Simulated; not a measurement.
# CuCoP2O7, PBE: a self-consistent calculation at fixed positions

Program: an electronic-structure code (development build), plane waves with its own PAW datasets. The cell is strained, with displaced atoms. It was generated, and needn't be a real material.

## Input

Lengths are in Å, energies in eV and positions fractional. Keys for the starting density, mixing and convergence are left out.

```yaml
crystal:
  lattice:
    - [1.730833, -4.272334, -0.01687]
    - [2.616544, 2.141883, 4.308604]
    - [-2.646487, -2.129637, 4.336216]
  atoms:
    - { symbol: Cu, position: [0.719257, 0.929559, 0.524889] }
    - { symbol: Co, position: [0.720269, 0.273333, 0.899671] }
    - { symbol: P, position: [0.316474, 0.411064, 0.42689] }
    - { symbol: P, position: [0.179946, 0.847213, 0.021186] }
    - { symbol: O, position: [0.971592, 0.242734, 0.61589] }
    - { symbol: O, position: [0.470818, 0.275915, 0.261232] }
    - { symbol: O, position: [0.5266, 0.535893, 0.577992] }
    - { symbol: O, position: [0.233243, 0.521314, 0.14837] }
    - { symbol: O, position: [0.469404, 0.006182, 0.816923] }
    - { symbol: O, position: [0.931983, 0.656491, 0.868997] }
    - { symbol: O, position: [0.920728, 0.945298, 0.176083] }
kpoints:
  mp_grid: { grid: [4, 4, 4], shift: [0.5, 0.5, 0.5] }
magnetization:
  spin_polarized: false
scf:
  occupations: { method: fermi_dirac }
  lower_state_search: "off"
hamiltonian:
  pseudopotentials: { kind: paw }
  xc: pbe
basis:
  ecutwfc: 420
```

## Result

- Free energy: -17228.6723 eV per cell, -1566.2429 eV per atom (its zero depends on the PAW datasets)
- Energy extrapolated to zero smearing: -17228.5295 eV per cell
- Valence electrons: 88
- k-points at the start of the run: 32
- Spin: not polarised

Electrons near each atom are the smooth valence density's integral over a sphere (radii in Å: Cu 1.40, Co 1.39, P 1.39, O 0.95). The spheres may overlap, only waves up to 11 Å⁻¹ are summed, and the values aren't ionic charges.

| Atom | Electrons |
|---|---|
| Cu 1 | 18.57 |
| Co 2 | 16.80 |
| P 3 | 8.78 |
| P 4 | 7.22 |
| O 5 | 5.77 |
| O 6 | 5.93 |
| O 7 | 5.80 |
| O 8 | 5.77 |
| O 9 | 5.90 |
| O 10 | 5.57 |
| O 11 | 5.76 |

Long-wave Fourier components of the smooth valence density, as its integral over the cell times exp(-iG·r), in electrons:

| h k l | d, Å | Re | Im |
|---|---|---|---|
| 0 0 1 | 5.206 | -2.08 | 10.1 |
| 0 1 0 | 5.166 | 8.39 | -9.29 |
| 1 0 0 | 4.408 | -6.09 | 24.7 |
| 0 1 1 | 4.322 | -5.40 | -4.66 |
| 1 -1 0 | 3.834 | -4.05 | 10.1 |
| 1 0 1 | 3.826 | -8.71 | -8.03 |
| 0 1 -1 | 3.241 | -12.7 | -10.2 |
| 1 -1 -1 | 3.099 | -21.1 | -8.84 |
| 1 -1 1 | 3.075 | -18.4 | -37.7 |
| 1 1 1 | 3.073 | 25.2 | -3.86 |
| 1 0 -1 | 3.037 | 20.2 | -5.03 |
| 1 1 0 | 3.017 | 5.04 | 21.3 |
| 0 1 2 | 2.641 | 15.4 | 3.80 |
| 0 2 1 | 2.625 | -10.2 | -13.9 |

This state isn't known to be the ground state.
